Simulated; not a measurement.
# TbRh2Si2, PBE: a self-consistent calculation at fixed positions

Program: an electronic-structure code (development build), plane waves with its own PAW datasets. The cell is strained, with displaced atoms. It was generated, and needn't be a real material.

## Input

Lengths are in Å, energies in eV and positions fractional. Keys for the starting density, mixing and convergence are left out.

```yaml
crystal:
  lattice:
    - [-0.006734, 4.035954, -0.002701]
    - [4.045996, -0.006734, -0.005274]
    - [2.026142, 2.017944, -4.993371]
  atoms:
    - { symbol: Tb, position: [0.981857, 0.012899, 0.016036] }
    - { symbol: Rh, position: [0.643264, 0.249963, 0.545943] }
    - { symbol: Rh, position: [0.295151, 0.667057, 0.503011] }
    - { symbol: Si, position: [0.331751, 0.434186, 0.254618] }
    - { symbol: Si, position: [0.538035, 0.633222, 0.793857] }
kpoints:
  mp_grid: { grid: [5, 5, 4], shift: [0.5, 0.0, 0.5] }
magnetization:
  spin_polarized: false
scf:
  occupations: { method: fermi_dirac }
  lower_state_search: "off"
hamiltonian:
  pseudopotentials: { kind: paw }
  xc: pbe
basis:
  ecutwfc: 420
```

## Result

- Free energy: -24016.7426 eV per cell, -4803.3485 eV per atom (its zero depends on the PAW datasets)
- Energy extrapolated to zero smearing: -24016.3164 eV per cell
- Valence electrons: 61
- k-points at the start of the run: 50
- Spin: not polarised

Electrons near each atom are the smooth valence density's integral over a sphere (radii in Å: Tb 1.40, Rh 1.40, Si 1.40). The spheres may overlap, only waves up to 11 Å⁻¹ are summed, and the values aren't ionic charges.

| Atom | Electrons |
|---|---|
| Tb 1 | 16.94 |
| Rh 2 | 16.84 |
| Rh 3 | 17.14 |
| Si 4 | 4.65 |
| Si 5 | 4.09 |

Long-wave Fourier components of the smooth valence density, as its integral over the cell times exp(-iG·r), in electrons:

| h k l | d, Å | Re | Im |
|---|---|---|---|
| 0 0 1 | 4.989 | -11.9 | 2.67 |
| 0 1 1 | 3.753 | 20.7 | -0.52 |
| 0 1 0 | 3.746 | 4.37 | -2.13 |
| 1 0 1 | 3.743 | 19.5 | -0.13 |
| 1 0 0 | 3.740 | -0.54 | -1.86 |
| 1 -1 0 | 2.862 | -2.66 | 4.40 |
| 1 1 1 | 2.853 | -6.56 | -6.80 |
| 0 1 2 | 2.573 | 1.07 | -2.85 |
| 1 0 2 | 2.568 | 7.18 | -0.42 |
| 0 1 -1 | 2.566 | 12.8 | 1.06 |
| 1 0 -1 | 2.565 | 20.4 | 6.11 |
| 0 0 2 | 2.495 | 25.1 | -6.84 |
| 1 -1 -1 | 2.484 | 20.8 | 3.85 |
| 1 -1 1 | 2.482 | 24.2 | -2.28 |

This state isn't known to be the ground state.
